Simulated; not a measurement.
# CeN2, PBE with spin-orbit coupling: a self-consistent calculation at fixed positions

Program: an electronic-structure code (development build), plane waves with its own PAW datasets. The cell is a known structure type with other elements put in, at an estimated volume. It was generated, and needn't be a real material.

## Input

Lengths are in Å, energies in eV and positions fractional. Keys for the starting density, mixing and convergence are left out.

```yaml
crystal:
  lattice:
    - [0.0, 2.840613, 2.840613]
    - [2.840613, 0.0, 2.840613]
    - [2.840613, 2.840613, 0.0]
  atoms:
    - { symbol: Ce, position: [0.0, 0.0, 0.0], spin: 1, spin_axis: [0.70711, 0.70711, 0.0] }
    - { symbol: "N", position: [0.25, 0.25, 0.25] }
    - { symbol: "N", position: [0.75, 0.75, 0.75] }
kpoints:
  mp_grid: { grid: [6, 6, 6], shift: [0.0, 0.0, 0.0] }
magnetization:
  noncollinear: true
  spin_orbit: true
scf:
  occupations: { method: fermi_dirac, width: 0.0157 }
hamiltonian:
  pseudopotentials: { kind: paw_fr }
  xc: pbe
basis:
  ecutwfc: 420
```

## Result

- Free energy: -7350.0715 eV per cell, -2450.0238 eV per atom (its zero depends on the PAW datasets)
- Energy extrapolated to zero smearing: -7350.0687 eV per cell
- Valence electrons: 22
- k-points at the start of the run: 46
- Spin: spinor wavefunctions
- Total spin moment of the cell: about (-0.9, -0.9, 0.0) μB

Electrons near each atom are the smooth valence density's integral over a sphere (radii in Å: Ce 1.40, N 1.02). The spheres may overlap, only waves up to 11 Å⁻¹ are summed, and the values aren't ionic charges. The spin moments are the program's own, under a smooth weight round each atom that overlaps its neighbours', so an atom can show some of a neighbour's spin and they needn't add up to the total.

| Atom | Electrons | Spin moment (x, y, z), μB |
|---|---|---|
| Ce 1 | 9.40 | -0.10, -0.10, 0.00 |
| N 2 | 4.59 | -0.37, -0.37, 0.00 |
| N 3 | 4.59 | -0.37, -0.37, 0.00 |

Long-wave Fourier components of the smooth valence density, as its integral over the cell times exp(-iG·r), in electrons:

| h k l | d, Å | Re | Im |
|---|---|---|---|
| 0 0 1 | 3.280 | 5.25 | 0.00 |
| 0 1 0 | 3.280 | 5.25 | 0.00 |
| 1 0 0 | 3.280 | 5.25 | 0.00 |
| 1 1 1 | 3.280 | 5.25 | 0.00 |
| 0 1 1 | 2.841 | -2.35 | 0.00 |
| 1 0 1 | 2.841 | -2.35 | 0.00 |
| 1 1 0 | 2.841 | -2.35 | 0.00 |
| 0 1 -1 | 2.009 | 5.53 | 0.00 |
| 1 0 -1 | 2.009 | 5.53 | 0.00 |
| 1 1 2 | 2.009 | 5.53 | 0.00 |
| 1 -1 0 | 2.009 | 5.53 | 0.00 |
| 1 2 1 | 2.009 | 5.53 | 0.00 |
| 2 1 1 | 2.009 | 5.53 | 0.00 |
| 0 1 2 | 1.713 | 0.46 | 0.00 |

This state isn't known to be the ground state. An open f shell has many self-consistent states, and a run often ends in a higher one.
